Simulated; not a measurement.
# Sb2P2O10, PBE: a self-consistent calculation at fixed positions

Program: an electronic-structure code (development build), plane waves with its own PAW datasets. The cell is strained, with displaced atoms. It was generated, and needn't be a real material.

## Input

Lengths are in Å, energies in eV and positions fractional. Keys for the starting density, mixing and convergence are left out.

```yaml
crystal:
  lattice:
    - [3.38359, 4.128219, -0.016239]
    - [3.369596, -4.116389, -0.067316]
    - [3.138558, -0.03494, -6.516884]
  atoms:
    - { symbol: Sb, position: [0.994851, 0.005197, 0.988414] }
    - { symbol: Sb, position: [0.003563, 0.990599, 0.50754] }
    - { symbol: P, position: [0.354131, 0.667806, 0.746116] }
    - { symbol: P, position: [0.679763, 0.352672, 0.244976] }
    - { symbol: O, position: [0.852597, 0.31519, 0.373611] }
    - { symbol: O, position: [0.701561, 0.149908, 0.113054] }
    - { symbol: O, position: [0.142055, 0.693853, 0.619463] }
    - { symbol: O, position: [0.324416, 0.865796, 0.876261] }
    - { symbol: O, position: [0.635539, 0.736385, 0.592818] }
    - { symbol: O, position: [0.267207, 0.380334, 0.893044] }
    - { symbol: O, position: [0.363411, 0.256366, 0.409843] }
    - { symbol: O, position: [0.740926, 0.619768, 0.100682] }
    - { symbol: O, position: [0.922376, 0.089695, 0.743101] }
    - { symbol: O, position: [0.087366, 0.903247, 0.248538] }
kpoints:
  mp_grid: { grid: [4, 4, 3], shift: [0.0, 0.5, 0.5] }
magnetization:
  spin_polarized: false
scf:
  occupations: { method: methfessel_paxton, width: 0.0346 }
  lower_state_search: "off"
hamiltonian:
  pseudopotentials: { kind: paw }
  xc: pbe
basis:
  ecutwfc: 420
```

## Result

- Free energy: -20152.4146 eV per cell, -1439.4582 eV per atom (its zero depends on the PAW datasets)
- Energy extrapolated to zero smearing: -20152.4146 eV per cell
- Valence electrons: 100
- k-points at the start of the run: 24
- Spin: not polarised

Electrons near each atom are the smooth valence density's integral over a sphere (radii in Å: Sb 1.40, P 1.39, O 0.95). The spheres may overlap, only waves up to 11 Å⁻¹ are summed, and the values aren't ionic charges.

| Atom | Electrons |
|---|---|
| Sb 1 | 13.75 |
| Sb 2 | 13.91 |
| P 3 | 9.40 |
| P 4 | 9.78 |
| O 5 | 5.96 |
| O 6 | 5.85 |
| O 7 | 5.87 |
| O 8 | 5.82 |
| O 9 | 5.98 |
| O 10 | 6.00 |
| O 11 | 5.85 |
| O 12 | 6.09 |
| O 13 | 5.85 |
| O 14 | 5.67 |

Long-wave Fourier components of the smooth valence density, as the integral over the cell of the density times exp(-iG·r), in electrons:

| h k l | d, Å | Re | Im |
|---|---|---|---|
| 0 0 1 | 6.477 | -0.50 | 1.81 |
| 1 0 0 | 4.896 | 23.9 | 0.53 |
| 0 1 0 | 4.857 | 22.9 | 0.41 |
| 0 1 1 | 4.820 | -10.9 | 0.69 |
| 1 0 1 | 4.806 | 11.7 | 1.44 |
| 1 -1 0 | 4.122 | 19.5 | -0.86 |
| 1 -1 -1 | 3.497 | 14.6 | -0.37 |
| 1 -1 1 | 3.458 | -16.5 | 3.68 |
| 1 1 1 | 3.376 | 0.25 | 0.06 |
| 1 0 -1 | 3.375 | -13.9 | 1.03 |
| 0 1 -1 | 3.344 | 11.9 | -3.09 |
| 0 1 2 | 3.308 | 26.9 | 0.27 |
| 1 0 2 | 3.287 | 25.9 | -0.22 |
| 0 0 2 | 3.239 | 12.4 | -0.13 |

This state isn't known to be the ground state.
